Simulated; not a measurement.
# OC2H6, a composed functional: a self-consistent calculation at fixed positions

Program: an electronic-structure code (development build), plane waves with its own PAW datasets. The system is an isolated atom, molecule or cluster in a periodic box.

## Input

Lengths are in Å, energies in eV and positions fractional. Keys for the starting density, mixing and convergence are left out.

```yaml
crystal:
  lattice:
    - [12.563545, 0.0, 0.0]
    - [0.0, 12.563545, 0.0]
    - [0.0, 0.0, 12.563545]
  atoms:
    - { symbol: O, position: [0.5, 0.5, 0.5] }
    - { symbol: C, position: [0.592987363, 0.5, 0.564508172] }
    - { symbol: H, position: [0.569829111, 0.5, 0.64811924] }
    - { symbol: H, position: [0.63985258, 0.429073563, 0.547181676] }
    - { symbol: H, position: [0.63985258, 0.570926437, 0.547181676] }
    - { symbol: C, position: [0.407012637, 0.5, 0.564508172] }
    - { symbol: H, position: [0.430170889, 0.5, 0.64811924] }
    - { symbol: H, position: [0.36014742, 0.570926437, 0.547181676] }
    - { symbol: H, position: [0.36014742, 0.429073563, 0.547181676] }
kpoints:
  mp_grid: { grid: [1, 1, 1], shift: [0.0, 0.0, 0.0] }
magnetization:
  spin_polarized: false
scf:
  occupations: { method: fermi_dirac }
  lower_state_search: "off"
hamiltonian:
  pseudopotentials: { kind: paw }
  xc: { exchange: b88, correlation: vwn5 }
basis:
  ecutwfc: 420
```

## Result

- Free energy: -1190.1284 eV per cell, -132.2365 eV per atom (its zero depends on the PAW datasets)
- Energy extrapolated to zero smearing: -1190.1284 eV per cell
- Valence electrons: 20
- k-points at the start of the run: 1
- Spin: not polarised

Electrons near each atom are the smooth valence density's integral over a sphere (radii in Å: O 0.95, C 1.06, H 0.66). The spheres may overlap, only waves up to 11 Å⁻¹ are summed, and the values aren't ionic charges.

| Atom | Electrons |
|---|---|
| O 1 | 5.97 |
| C 2 | 4.76 |
| H 3 | 0.90 |
| H 4 | 0.90 |
| H 5 | 0.90 |
| C 6 | 4.76 |
| H 7 | 0.90 |
| H 8 | 0.90 |
| H 9 | 0.90 |

Long-wave Fourier components of the smooth valence density, as its integral over the cell times exp(-iG·r), in electrons:

| h k l | d, Å | Re | Im |
|---|---|---|---|
| 0 0 1 | 12.563 | -17.9 | 5.63 |
| 0 1 0 | 12.563 | -19.1 | 0.00 |
| 1 0 0 | 12.563 | -16.6 | 0.00 |
| 0 1 1 | 8.884 | 17.1 | -5.37 |
| 0 1 -1 | 8.884 | 17.1 | 5.37 |
| 1 0 1 | 8.884 | 14.9 | -4.44 |
| 1 0 -1 | 8.884 | 14.9 | 4.44 |
| 1 1 0 | 8.884 | 16.0 | 0.00 |
| 1 -1 0 | 8.884 | 16.0 | 0.00 |
| 1 1 1 | 7.254 | -14.3 | 4.25 |
| 1 1 -1 | 7.254 | -14.3 | -4.25 |
| 1 -1 1 | 7.254 | -14.3 | 4.25 |
| 1 -1 -1 | 7.254 | -14.3 | -4.25 |
| 0 0 2 | 6.282 | 12.9 | -8.69 |

This state isn't known to be the ground state.
